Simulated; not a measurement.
# O6CoReSr2, a composed functional +U: a self-consistent calculation at fixed positions

Program: an electronic-structure code (development build), plane waves with its own PAW datasets. The cell is strained, with displaced atoms. It was generated, and needn't be a real material.

## Input

Lengths are in Å, energies in eV and positions fractional. Keys for the starting density, mixing and convergence are left out.

```yaml
crystal:
  lattice:
    - [-0.034296, 5.317478, -0.090223]
    - [5.592337, -0.034296, 0.000732]
    - [2.778498, 2.706071, -4.002032]
  symmetry: { detect: false, time_reversal: true }
  atoms:
    - { symbol: O, position: [0.199349, 0.291131, 0.018143] }
    - { symbol: O, position: [0.287512, 0.794851, 0.9921] }
    - { symbol: O, position: [0.77452, 0.713674, 0.987775] }
    - { symbol: O, position: [0.691238, 0.221426, 0.014406] }
    - { symbol: Co, position: [0.997046, 0.996061, 0.008818], spin: 3.0 }
    - { symbol: Re, position: [0.536322, 0.499895, 0.971253], spin: 2.0 }
    - { symbol: Sr, position: [0.730086, 0.248663, 0.520007] }
    - { symbol: Sr, position: [0.251414, 0.753755, 0.495782] }
    - { symbol: O, position: [0.260323, 0.266167, 0.452798] }
    - { symbol: O, position: [0.763159, 0.748608, 0.49391] }
kpoints:
  mp_grid: { grid: [4, 4, 5], shift: [0.0, 0.0, 0.5] }
magnetization:
  spin_polarized: true
scf:
  occupations: { method: fermi_dirac, width: 0.0226 }
  lower_state_search: "off"
hamiltonian:
  pseudopotentials: { kind: paw }
  xc:
    exchange: { pbe: { weight: 1.0, kappa: 1.263, mu: 0.1197 } }
    correlation: { pbesol: 1.0 }
  hubbard:
    projectors: all-electron-ortho-atomic
    sites: [{ l: d, u: 4.97, j: 0.95, site: 4 }]
basis:
  ecutwfc: 420
```

## Result

- Free energy: -26179.0761 eV per cell, -2617.9076 eV per atom (its zero depends on the PAW datasets)
- Energy extrapolated to zero smearing: -26179.0737 eV per cell
- Valence electrons: 88
- k-points at the start of the run: 42
- Spin: collinear
- Total spin moment of the cell: about 2.0 μB

Electrons near each atom are the smooth valence density's integral over a sphere (radii in Å: O 0.95, Co 1.39, Re 1.40, Sr 1.40). The spheres may overlap, only waves up to 11 Å⁻¹ are summed, and the values aren't ionic charges. The spin moments are the program's own, from other spheres that don't overlap.

| Atom | Electrons | Spin moment, μB |
|---|---|---|
| O 1 | 5.73 | 0.01 |
| O 2 | 5.70 | 0.05 |
| O 3 | 5.82 | 0.00 |
| O 4 | 5.88 | -0.01 |
| Co 5 | 17.03 | 2.40 |
| Re 6 | 15.25 | -0.26 |
| Sr 7 | 8.12 | -0.01 |
| Sr 8 | 8.12 | -0.01 |
| O 9 | 5.73 | 0.00 |
| O 10 | 5.78 | -0.01 |

Eigenvalues of the Hubbard occupation matrices (spin up; spin down):

- Co 5 3d: 0.98 0.98 0.99 0.99 0.99; 0.12 0.13 0.16 0.98 0.98

Long-wave Fourier components of the smooth valence density, as its integral over the cell times exp(-iG·r), in electrons:

| h k l | d, Å | Re | Im |
|---|---|---|---|
| 0 1 1 | 4.566 | 1.87 | -2.45 |
| 0 1 0 | 4.566 | 3.01 | 0.31 |
| 1 0 1 | 4.481 | 1.02 | -0.32 |
| 1 0 0 | 4.345 | 2.46 | 2.39 |
| 0 0 1 | 3.956 | 22.1 | -0.44 |
| 1 -1 0 | 3.877 | 20.6 | -3.73 |
| 1 1 1 | 3.829 | 20.8 | -0.74 |
| 1 -1 1 | 2.803 | 19.0 | -2.37 |
| 0 2 1 | 2.796 | 21.4 | 2.74 |
| 1 1 2 | 2.785 | 19.1 | -2.50 |
| 1 -1 -1 | 2.736 | 17.0 | -0.07 |
| 1 1 0 | 2.719 | 17.4 | -0.19 |
| 2 0 1 | 2.658 | 19.8 | -3.37 |
| 1 0 2 | 2.394 | 6.54 | -1.35 |

This state isn't known to be the ground state.
